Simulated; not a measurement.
# Sc3H6, a composed functional: a self-consistent calculation at fixed positions

Program: an electronic-structure code (development build), plane waves with its own PAW datasets. The cell is a slab in vacuum. It was generated, and needn't be a real material.

## Input

Lengths are in Å, energies in eV and positions fractional. Keys for the starting density, mixing and convergence are left out.

```yaml
crystal:
  lattice:
    - [3.33402, 0.0, 0.0]
    - [-1.645735, 2.923035, 0.0]
    - [0.0, 0.0, 18.71882]
  atoms:
    - { symbol: Sc, position: [0.92523, 0.060665, 0.018149] }
    - { symbol: Sc, position: [0.617042, 0.326802, 0.156926] }
    - { symbol: Sc, position: [0.243028, 0.676437, 0.304549] }
    - { symbol: H, position: [0.613743, 0.33741, 0.05692] }
    - { symbol: H, position: [0.352344, 0.780852, 0.196723] }
    - { symbol: H, position: [0.985586, 0.076223, 0.344404] }
    - { symbol: H, position: [0.963298, 0.988319, 0.12856] }
    - { symbol: H, position: [0.708545, 0.405372, 0.263983] }
    - { symbol: H, position: [0.31035, 0.713165, 0.423539] }
kpoints:
  mp_grid: { grid: [6, 6, 1], shift: [0.0, 0.0, 0.0] }
magnetization:
  spin_polarized: false
scf:
  occupations: { method: fermi_dirac, width: 0.0529 }
  lower_state_search: "off"
hamiltonian:
  pseudopotentials: { kind: paw }
  xc: { exchange: { b88: 0.82, pbe: 0.18 }, correlation: pbe }
basis:
  ecutwfc: 420
```

## Result

- Free energy: -6516.6054 eV per cell, -724.0673 eV per atom (its zero depends on the PAW datasets)
- Energy extrapolated to zero smearing: -6516.5831 eV per cell
- Valence electrons: 39
- k-points at the start of the run: 20
- Spin: not polarised

Electrons near each atom are the smooth valence density's integral over a sphere (radii in Å: Sc 1.40, H 0.66). The spheres may overlap, only waves up to 11 Å⁻¹ are summed, and the values aren't ionic charges.

| Atom | Electrons |
|---|---|
| Sc 1 | 9.53 |
| Sc 2 | 9.84 |
| Sc 3 | 9.67 |
| H 4 | 0.74 |
| H 5 | 0.73 |
| H 6 | 0.67 |
| H 7 | 0.72 |
| H 8 | 0.75 |
| H 9 | 0.51 |

Long-wave Fourier components of the smooth valence density, as its integral over the cell times exp(-iG·r), in electrons:

| h k l | d, Å | Re | Im |
|---|---|---|---|
| 0 0 1 | 18.719 | 13.4 | -24.6 |
| 0 0 2 | 9.359 | -2.72 | -5.64 |
| 0 0 3 | 6.240 | 7.49 | -1.30 |
| 0 0 4 | 4.680 | 2.69 | -5.97 |
| 0 0 5 | 3.744 | 0.70 | 3.53 |
| 0 0 6 | 3.120 | 13.4 | 3.58 |
| 0 1 0 | 2.923 | 0.47 | -2.15 |
| 1 0 0 | 2.905 | 1.15 | 0.94 |
| 0 1 1 | 2.888 | 5.37 | -3.84 |
| 0 1 -1 | 2.888 | 4.39 | -11.5 |
| 1 -1 0 | 2.887 | -3.39 | 0.93 |
| 1 0 1 | 2.871 | 0.59 | 10.4 |
| 1 0 -1 | 2.871 | 4.15 | 5.12 |
| 1 -1 1 | 2.853 | 3.09 | 5.58 |

This state isn't known to be the ground state.
